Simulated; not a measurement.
# Np2Ir4, PBE: a self-consistent calculation at fixed positions

Program: an electronic-structure code (development build), plane waves with its own PAW datasets. The cell matches entry 1523574 of the Crystallography Open Database, at 1.003 times its volume per atom.

## Input

Lengths are in Å, energies in eV and positions fractional. Keys for the starting density, mixing and convergence are left out.

```yaml
crystal:
  lattice:
    - [0.0, 3.745639, 3.745639]
    - [3.745639, 0.0, 3.745639]
    - [3.745639, 3.745639, 0.0]
  atoms:
    - { symbol: Np, position: [0.0, 0.0, 0.0] }
    - { symbol: Np, position: [0.25, 0.25, 0.25] }
    - { symbol: Ir, position: [0.625, 0.625, 0.625] }
    - { symbol: Ir, position: [0.125, 0.625, 0.625] }
    - { symbol: Ir, position: [0.625, 0.625, 0.125] }
    - { symbol: Ir, position: [0.625, 0.125, 0.625] }
kpoints:
  mp_grid: { grid: [4, 4, 4], shift: [0.0, 0.0, 0.0] }
magnetization:
  spin_polarized: false
scf:
  occupations: { method: fermi_dirac }
  lower_state_search: "off"
hamiltonian:
  pseudopotentials: { kind: paw }
  xc: pbe
basis:
  ecutwfc: 420
```

## Result

- Free energy: -76872.4401 eV per cell, -12812.0733 eV per atom (its zero depends on the PAW datasets)
- Energy extrapolated to zero smearing: -76872.1528 eV per cell
- Valence electrons: 98
- k-points at the start of the run: 8
- Spin: not polarised

Electrons near each atom are the smooth valence density's integral over a sphere (radii in Å: Np 1.40, Ir 1.40). The spheres may overlap, only waves up to 11 Å⁻¹ are summed, and the values aren't ionic charges.

| Atom | Electrons |
|---|---|
| Np 1 | 12.17 |
| Np 2 | 12.17 |
| Ir 3 | 16.23 |
| Ir 4 | 16.23 |
| Ir 5 | 16.23 |
| Ir 6 | 16.23 |

Long-wave Fourier components of the smooth valence density, as the integral over the cell of the density times exp(-iG·r), in electrons:

| h k l | d, Å | Re | Im |
|---|---|---|---|
| 0 0 1 | 4.325 | -8.61 | 8.61 |
| 0 1 0 | 4.325 | -8.61 | 8.61 |
| 1 0 0 | 4.325 | -8.61 | 8.61 |
| 1 1 1 | 4.325 | -8.61 | -8.61 |
| 1 2 1 | 2.649 | 10.4 | 0.00 |
| 2 1 1 | 2.649 | 10.4 | 0.00 |
| 0 1 -1 | 2.649 | 10.4 | 0.00 |
| 1 0 -1 | 2.649 | 10.4 | 0.00 |
| 1 1 2 | 2.649 | 10.4 | 0.00 |
| 1 -1 0 | 2.649 | 10.4 | 0.00 |
| 0 1 2 | 2.259 | 13.7 | 13.7 |
| 0 2 1 | 2.259 | 13.7 | 13.7 |
| 1 0 2 | 2.259 | 13.7 | 13.7 |
| 1 1 -1 | 2.259 | 13.7 | -13.7 |

This state isn't known to be the ground state.
